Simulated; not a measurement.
# Ni4Mo, a composed functional: a self-consistent calculation at fixed positions

Program: an electronic-structure code (development build), plane waves with its own PAW datasets. The cell is a known structure type with other elements put in, then strained and with its atoms displaced. It was generated, and needn't be a real material.

## Input

Lengths are in Å, energies in eV and positions fractional. Keys for the starting density, mixing and convergence are left out.

```yaml
crystal:
  lattice:
    - [-0.012411, 0.001804, 3.556396]
    - [2.877609, -2.917242, 1.766736]
    - [2.87606, 2.903282, -1.786751]
  atoms:
    - { symbol: Ni, position: [0.388487, 0.79415, 0.597398] }
    - { symbol: Ni, position: [0.207419, 0.397198, 0.781124] }
    - { symbol: Ni, position: [0.706017, 0.140934, 0.459827] }
    - { symbol: Ni, position: [0.781774, 0.616076, 0.21226] }
    - { symbol: Mo, position: [0.962295, 0.019173, 0.002761] }
kpoints:
  mp_grid: { grid: [4, 3, 3], shift: [0, 0, 0] }
magnetization:
  spin_polarized: false
scf:
  occupations: { method: fermi_dirac }
hamiltonian:
  pseudopotentials: { kind: paw }
  xc:
    exchange: pbe
    correlation: pbe
    exx: { coeff: 0.333, omega: 0.186 }
basis:
  ecutwfc: 420
```

## Result

The hybrid ran on the mesh above. Its free energy and density were then corrected to a 6×5×5 mesh, by adding the change that a PBE run showed between the two meshes.

- Free energy: -28304.8743 eV per cell, -5660.9749 eV per atom (its zero depends on the PAW datasets)
- Valence electrons: 86
- k-points at the start of the run: 19
- Spin: not polarised

Electrons near each atom are the smooth valence density's integral over a sphere (radii in Å: Ni 1.38, Mo 1.40). The spheres may overlap, only waves up to 11 Å⁻¹ are summed, and the values aren't ionic charges.

| Atom | Electrons |
|---|---|
| Ni 1 | 18.13 |
| Ni 2 | 18.01 |
| Ni 3 | 18.29 |
| Ni 4 | 17.99 |
| Mo 5 | 12.74 |

Long-wave Fourier components of the smooth valence density, as the integral over the cell of the density times exp(-iG·r), in electrons:

| h k l | d, Å | Re | Im |
|---|---|---|---|
| 0 1 0 | 4.102 | 0.01 | 2.71 |
| 0 0 1 | 4.083 | -11.0 | 4.98 |
| 1 0 0 | 3.036 | -0.45 | 6.40 |
| 1 0 -1 | 3.035 | -13.5 | 1.18 |
| 1 1 -1 | 3.034 | -3.14 | -1.24 |
| 1 1 0 | 3.016 | -0.78 | -0.20 |
| 0 1 -1 | 2.911 | -15.2 | 0.03 |
| 0 1 1 | 2.877 | -1.92 | -1.73 |
| 1 -1 0 | 2.104 | -5.13 | 12.9 |
| 1 1 -2 | 2.097 | 46.6 | 5.30 |
| 1 -1 -1 | 2.097 | 45.0 | -3.63 |
| 1 2 -1 | 2.096 | -8.51 | -5.91 |
| 1 0 1 | 2.093 | 42.6 | -6.25 |
| 1 0 -2 | 2.091 | -2.79 | 1.74 |

This state isn't known to be the ground state. Spin polarisation was switched off, and a magnetic state may lie much lower.
